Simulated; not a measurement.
# P2Tl2O8, PBE: a self-consistent calculation at fixed positions

Program: an electronic-structure code (development build), plane waves with its own PAW datasets. The cell is strained, with displaced atoms. It was generated, and needn't be a real material.

## Input

Lengths are in Å, energies in eV and positions fractional. Keys for the starting density, mixing and convergence are left out.

```yaml
crystal:
  lattice:
    - [2.753802, 4.045012, 0.13862]
    - [2.622012, -3.956248, 0.025505]
    - [-0.215111, -0.099855, -7.141397]
  atoms:
    - { symbol: P, position: [0.382685, 0.638463, 0.738999] }
    - { symbol: P, position: [0.626556, 0.352128, 0.236307] }
    - { symbol: Tl, position: [0.018892, 0.030436, 0.014104] }
    - { symbol: Tl, position: [0.017856, 0.012713, 0.501249] }
    - { symbol: O, position: [0.682902, 0.802209, 0.7469] }
    - { symbol: O, position: [0.283307, 0.217532, 0.254485] }
    - { symbol: O, position: [0.759827, 0.697494, 0.2467] }
    - { symbol: O, position: [0.280141, 0.295438, 0.736773] }
    - { symbol: O, position: [0.246954, 0.733777, 0.918306] }
    - { symbol: O, position: [0.775572, 0.255194, 0.440108] }
    - { symbol: O, position: [0.745108, 0.184034, 0.076179] }
    - { symbol: O, position: [0.242634, 0.732266, 0.577892] }
kpoints:
  mp_grid: { grid: [4, 4, 3], shift: [0.0, 0.5, 0.5] }
magnetization:
  spin_polarized: false
scf:
  occupations: { method: gaussian, width: 0.0244 }
  lower_state_search: "off"
hamiltonian:
  pseudopotentials: { kind: paw }
  xc: pbe
basis:
  ecutwfc: 420
```

## Result

- Free energy: -28933.6821 eV per cell, -2411.1402 eV per atom (its zero depends on the PAW datasets)
- Energy extrapolated to zero smearing: -28933.6821 eV per cell
- Valence electrons: 84
- k-points at the start of the run: 24
- Spin: not polarised

Electrons near each atom are the smooth valence density's integral over a sphere (radii in Å: P 1.39, Tl 1.40, O 0.95). The spheres may overlap, only waves up to 11 Å⁻¹ are summed, and the values aren't ionic charges.

| Atom | Electrons |
|---|---|
| P 1 | 10.96 |
| P 2 | 8.38 |
| Tl 3 | 11.64 |
| Tl 4 | 11.46 |
| O 5 | 6.08 |
| O 6 | 5.91 |
| O 7 | 5.90 |
| O 8 | 5.93 |
| O 9 | 5.80 |
| O 10 | 5.76 |
| O 11 | 5.93 |
| O 12 | 6.01 |

Long-wave Fourier components of the smooth valence density, as its integral over the cell times exp(-iG·r), in electrons:

| h k l | d, Å | Re | Im |
|---|---|---|---|
| 0 0 1 | 7.130 | -0.95 | 0.00 |
| 1 0 0 | 4.523 | 11.5 | -2.41 |
| 0 1 0 | 4.392 | 15.1 | -2.24 |
| 1 -1 0 | 3.998 | 14.7 | 3.80 |
| 1 0 -1 | 3.938 | -13.8 | 3.86 |
| 0 1 -1 | 3.798 | 14.5 | 1.28 |
| 1 0 1 | 3.711 | 11.4 | -2.53 |
| 0 1 1 | 3.683 | -10.5 | -1.37 |
| 0 0 2 | 3.565 | 3.81 | -3.61 |
| 1 -1 -1 | 3.527 | 10.8 | 3.31 |
| 1 -1 1 | 3.448 | -10.6 | -0.23 |
| 1 0 -2 | 2.893 | 18.4 | -0.25 |
| 0 1 -2 | 2.816 | 15.7 | -0.19 |
| 0 1 2 | 2.722 | 13.7 | -4.42 |

This state isn't known to be the ground state.
